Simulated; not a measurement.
# Cu5Ho, PBE: a self-consistent calculation at fixed positions

Program: an electronic-structure code (development build), plane waves with its own PAW datasets. The cell is a known structure type with other elements put in, then strained and with its atoms displaced. It was generated, and needn't be a real material.

## Input

Lengths are in Å, energies in eV and positions fractional. Keys for the starting density, mixing and convergence are left out.

```yaml
crystal:
  lattice:
    - [0.022787, 3.55466, 3.40438]
    - [3.402681, 0.006341, 3.420826]
    - [3.435209, 3.603635, -0.026187]
  atoms:
    - { symbol: Cu, position: [0.62136, 0.620498, 0.633287] }
    - { symbol: Cu, position: [0.122403, 0.621852, 0.636431] }
    - { symbol: Cu, position: [0.625395, 0.631888, 0.128987] }
    - { symbol: Cu, position: [0.615783, 0.122288, 0.6317] }
    - { symbol: Ho, position: [0.995485, 0.99634, 0.007422] }
    - { symbol: Cu, position: [0.248159, 0.253006, 0.245036] }
kpoints:
  mp_grid: { grid: [5, 5, 5], shift: [0.0, 0.5, 0.5] }
magnetization:
  spin_polarized: false
scf:
  occupations: { method: fermi_dirac }
  lower_state_search: "off"
hamiltonian:
  pseudopotentials: { kind: paw }
  xc: pbe
basis:
  ecutwfc: 420
```

## Result

- Free energy: -44443.5551 eV per cell, -7407.2592 eV per atom (its zero depends on the PAW datasets)
- Energy extrapolated to zero smearing: -44443.1889 eV per cell
- Valence electrons: 116
- k-points at the start of the run: 63
- Spin: not polarised

Electrons near each atom are the smooth valence density's integral over a sphere (radii in Å: Cu 1.40, Ho 1.40). The spheres may overlap, only waves up to 11 Å⁻¹ are summed, and the values aren't ionic charges.

| Atom | Electrons |
|---|---|
| Cu 1 | 18.86 |
| Cu 2 | 18.89 |
| Cu 3 | 18.86 |
| Cu 4 | 18.87 |
| Ho 5 | 19.04 |
| Cu 6 | 18.34 |

Long-wave Fourier components of the smooth valence density, as the integral over the cell of the density times exp(-iG·r), in electrons:

| h k l | d, Å | Re | Im |
|---|---|---|---|
| 0 0 1 | 4.044 | -4.73 | 7.55 |
| 1 1 1 | 4.005 | -8.09 | -5.76 |
| 0 1 0 | 3.995 | -7.06 | 7.20 |
| 1 0 0 | 3.971 | -7.42 | 6.41 |
| 1 0 1 | 3.575 | 0.58 | -0.97 |
| 1 1 0 | 3.425 | -2.31 | 0.86 |
| 0 1 1 | 3.407 | -0.41 | -0.55 |
| 0 1 -1 | 2.489 | 24.8 | 1.88 |
| 1 1 2 | 2.486 | 24.9 | 0.66 |
| 2 1 1 | 2.459 | 24.6 | 1.04 |
| 1 -1 0 | 2.447 | 24.6 | 0.43 |
| 1 0 -1 | 2.419 | 24.4 | 1.44 |
| 1 2 1 | 2.412 | 24.3 | -2.30 |
| 1 0 2 | 2.155 | 26.6 | 28.0 |

This state isn't known to be the ground state. Spin polarisation was switched off, and a magnetic state may lie much lower.
